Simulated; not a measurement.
# Cs4Se4Mn2, a composed functional: a self-consistent calculation at fixed positions

Program: an electronic-structure code (development build), plane waves with its own PAW datasets. The cell is a known structure type with other elements put in, at an estimated volume. It was generated, and needn't be a real material.

## Input

Lengths are in Å, energies in eV and positions fractional. Keys for the starting density, mixing and convergence are left out.

```yaml
crystal:
  lattice:
    - [0.0, 0.0, 6.701301]
    - [7.494367, 0.0, 0.0]
    - [3.747183, 6.988252, -3.350651]
  atoms:
    - { symbol: Cs, position: [0.14753, 0.19177, 0.29506] }
    - { symbol: Cs, position: [0.85247, 0.80823, 0.70494] }
    - { symbol: Cs, position: [0.35247, 0.48683, 0.70494] }
    - { symbol: Cs, position: [0.64753, 0.51317, 0.29506] }
    - { symbol: Se, position: [0.89752, 0.29268, 0.79504] }
    - { symbol: Se, position: [0.10248, 0.70732, 0.20496] }
    - { symbol: Se, position: [0.60248, 0.08772, 0.20496] }
    - { symbol: Se, position: [0.39752, 0.91228, 0.79504] }
    - { symbol: Mn, position: [0.25, 0.0, 0.0] }
    - { symbol: Mn, position: [0.75, 0.0, 0.0] }
kpoints:
  mp_grid: { grid: [3, 3, 3], shift: [0.0, 0.0, 0.0] }
magnetization:
  spin_polarized: false
scf:
  occupations: { method: fermi_dirac }
  lower_state_search: "off"
hamiltonian:
  pseudopotentials: { kind: paw }
  xc: { exchange: r2scan, correlation: pbe }
basis:
  ecutwfc: 500
```

## Result

- Free energy: -52464.4433 eV per cell, -5246.4443 eV per atom (its zero depends on the PAW datasets)
- Energy extrapolated to zero smearing: -52464.2645 eV per cell
- Valence electrons: 130
- k-points at the start of the run: 8
- Spin: not polarised

Electrons near each atom are the smooth valence density's integral over a sphere (radii in Å: Cs 1.40, Se 1.40, Mn 1.40). The spheres may overlap, only waves up to 11 Å⁻¹ are summed, and the values aren't ionic charges.

| Atom | Electrons |
|---|---|
| Cs 1 | 6.71 |
| Cs 2 | 6.71 |
| Cs 3 | 6.71 |
| Cs 4 | 6.71 |
| Se 5 | 15.06 |
| Se 6 | 15.06 |
| Se 7 | 15.06 |
| Se 8 | 15.06 |
| Mn 9 | 14.07 |
| Mn 10 | 14.07 |

Long-wave Fourier components of the smooth valence density, as its integral over the cell times exp(-iG·r), in electrons:

| h k l | d, Å | Re | Im |
|---|---|---|---|
| 0 0 1 | 6.988 | 36.5 | 0.00 |
| 0 1 0 | 6.605 | 36.0 | 0.00 |
| 0 1 1 | 6.605 | 36.0 | 0.00 |
| 1 1 -1 | 4.064 | -30.8 | 0.00 |
| 1 -1 -2 | 4.064 | 30.8 | 0.00 |
| 1 1 1 | 4.064 | 30.8 | 0.00 |
| 1 -1 0 | 4.064 | -30.8 | 0.00 |
| 0 1 -1 | 3.957 | 26.1 | 0.00 |
| 0 1 2 | 3.957 | 26.1 | 0.00 |
| 0 2 1 | 3.747 | -20.7 | 0.00 |
| 0 0 2 | 3.494 | -31.3 | 0.00 |
| 2 0 -1 | 3.351 | 39.5 | 0.00 |
| 0 2 0 | 3.302 | 13.9 | 0.00 |
| 0 2 2 | 3.302 | 13.9 | 0.00 |

This state isn't known to be the ground state.
